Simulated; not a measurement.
# Sb4Nb5, revPBE: a self-consistent calculation at fixed positions

Program: an electronic-structure code (development build), plane waves with its own PAW datasets. The cell matches entry 1538078 of the Crystallography Open Database, at 1.038 times its volume per atom.

## Input

Lengths are in Å, energies in eV and positions fractional. Keys for the starting density, mixing and convergence are left out.

```yaml
crystal:
  lattice:
    - [-5.22124868, 5.22124868, 1.80045502]
    - [5.22124868, -5.22124868, 1.80045502]
    - [5.22124868, 5.22124868, -1.80045502]
  atoms:
    - { symbol: Sb, position: [0.28, 0.06, 0.34] }
    - { symbol: Sb, position: [0.06, 0.72, 0.78] }
    - { symbol: Sb, position: [0.72, 0.94, 0.66] }
    - { symbol: Sb, position: [0.94, 0.28, 0.22] }
    - { symbol: Nb, position: [0.38, 0.31, 0.69] }
    - { symbol: Nb, position: [0.31, 0.62, 0.93] }
    - { symbol: Nb, position: [0.62, 0.69, 0.31] }
    - { symbol: Nb, position: [0.69, 0.38, 0.07] }
    - { symbol: Nb, position: [0.0, 0.0, 0.0] }
kpoints:
  mp_grid: { grid: [5, 5, 3], shift: [0.0, 0.0, 0.0] }
magnetization:
  spin_polarized: false
scf:
  occupations: { method: fermi_dirac, width: 0.1041 }
  lower_state_search: "off"
hamiltonian:
  pseudopotentials: { kind: paw }
  xc: revpbe
basis:
  ecutwfc: 420
```

## Result

- Free energy: -48751.0465 eV per cell, -5416.7829 eV per atom (its zero depends on the PAW datasets)
- Energy extrapolated to zero smearing: -48750.9631 eV per cell
- Valence electrons: 125
- k-points at the start of the run: 38
- Spin: not polarised

Electrons near each atom are the smooth valence density's integral over a sphere (radii in Å: Sb 1.40, Nb 1.40). The spheres may overlap, only waves up to 11 Å⁻¹ are summed, and the values aren't ionic charges.

| Atom | Electrons |
|---|---|
| Sb 1 | 13.36 |
| Sb 2 | 13.36 |
| Sb 3 | 13.36 |
| Sb 4 | 13.36 |
| Nb 5 | 11.39 |
| Nb 6 | 11.39 |
| Nb 7 | 11.39 |
| Nb 8 | 11.39 |
| Nb 9 | 11.41 |

Long-wave Fourier components of the smooth valence density, as its integral over the cell times exp(-iG·r), in electrons:

| h k l | d, Å | Re | Im |
|---|---|---|---|
| 0 0 1 | 7.384 | 14.5 | 0.00 |
| 1 -1 0 | 7.384 | 14.5 | 0.00 |
| 1 -1 1 | 5.221 | -8.27 | 0.00 |
| 1 -1 -1 | 5.221 | -8.27 | 0.00 |
| 0 0 2 | 3.692 | -21.2 | 0.00 |
| 2 -2 0 | 3.692 | -21.2 | 0.00 |
| 0 1 0 | 3.404 | 5.25 | 0.00 |
| 0 1 -1 | 3.404 | 5.25 | 0.00 |
| 1 0 0 | 3.404 | 5.25 | 0.00 |
| 1 0 -1 | 3.404 | 5.25 | 0.00 |
| 1 -1 2 | 3.302 | 10.0 | 0.00 |
| 1 -1 -2 | 3.302 | -5.68 | 0.00 |
| 2 -2 1 | 3.302 | -5.68 | 0.00 |
| 2 -2 -1 | 3.302 | 10.0 | 0.00 |

This state isn't known to be the ground state.
